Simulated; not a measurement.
# S4Cs2Pd3, r2SCAN: a self-consistent calculation at fixed positions

Program: an electronic-structure code (development build), plane waves with its own PAW datasets. The cell is a slab in vacuum. It was generated, and needn't be a real material.

## Input

Lengths are in Å, energies in eV and positions fractional. Keys for the starting density, mixing and convergence are left out.

```yaml
crystal:
  lattice:
    - [6.403248, 0.0, 0.0]
    - [-3.104201, 5.491332, 0.0]
    - [0.0, 0.0, 18.546141]
  atoms:
    - { symbol: S, position: [0.358526, 0.58674, 0.119396] }
    - { symbol: S, position: [0.736634, 0.281446, 0.142002] }
    - { symbol: S, position: [0.256241, 0.822878, 0.34862] }
    - { symbol: S, position: [0.86927, 0.10661, 0.348147] }
    - { symbol: Cs, position: [0.538833, 0.42749, 0.304746] }
    - { symbol: Cs, position: [0.078414, 0.944231, 0.172572] }
    - { symbol: Pd, position: [0.549377, 0.463565, 0.033199], spin: 1.0 }
    - { symbol: Pd, position: [0.582177, 0.973511, 0.034621], spin: 1.0 }
    - { symbol: Pd, position: [0.060023, 0.401654, 0.039357], spin: 1.0 }
kpoints:
  mp_grid: { grid: [3, 4, 1], shift: [0.5, 0.5, 0.0] }
magnetization:
  spin_polarized: true
scf:
  occupations: { method: fermi_dirac }
hamiltonian:
  pseudopotentials: { kind: paw }
  xc: r2scan
basis:
  ecutwfc: 500
```

## Result

- Free energy: -35949.6440 eV per cell, -3994.4049 eV per atom (its zero depends on the PAW datasets)
- Energy extrapolated to zero smearing: -35949.5479 eV per cell
- Valence electrons: 96
- k-points at the start of the run: 6
- Spin: collinear
- Total spin moment of the cell: about 3.8 μB

Electrons near each atom are the smooth valence density's integral over a sphere (radii in Å: S 1.32, Cs 1.40, Pd 1.40). The spheres may overlap, only waves up to 11 Å⁻¹ are summed, and the values aren't ionic charges. The spin moments are the program's own, from other spheres that don't overlap.

| Atom | Electrons | Spin moment, μB |
|---|---|---|
| S 1 | 5.29 | 0.16 |
| S 2 | 5.08 | 0.07 |
| S 3 | 4.87 | 1.29 |
| S 4 | 4.86 | 1.32 |
| Cs 5 | 6.68 | 0.02 |
| Cs 6 | 6.68 | 0.01 |
| Pd 7 | 17.03 | 0.19 |
| Pd 8 | 16.98 | 0.21 |
| Pd 9 | 17.15 | 0.07 |

Long-wave Fourier components of the smooth valence density, as its integral over the cell times exp(-iG·r), in electrons:

| h k l | d, Å | Re | Im |
|---|---|---|---|
| 0 0 1 | 18.546 | 54.2 | -45.9 |
| 0 0 2 | 9.273 | 31.4 | -24.3 |
| 0 0 3 | 6.182 | 38.7 | -35.0 |
| 1 0 0 | 5.574 | -14.8 | 4.98 |
| 0 1 0 | 5.491 | -11.3 | -11.4 |
| 1 -1 0 | 5.489 | -6.37 | 12.5 |
| 1 0 1 | 5.338 | -13.1 | 8.86 |
| 1 0 -1 | 5.338 | -13.6 | 2.66 |
| 0 1 1 | 5.265 | -18.2 | -7.96 |
| 0 1 -1 | 5.265 | -10.4 | -11.4 |
| 1 -1 1 | 5.263 | -6.12 | 14.9 |
| 1 -1 -1 | 5.263 | -6.88 | 14.1 |
| 1 0 2 | 4.777 | -10.8 | 8.58 |
| 1 0 -2 | 4.777 | -13.7 | 2.59 |

This state isn't known to be the ground state.
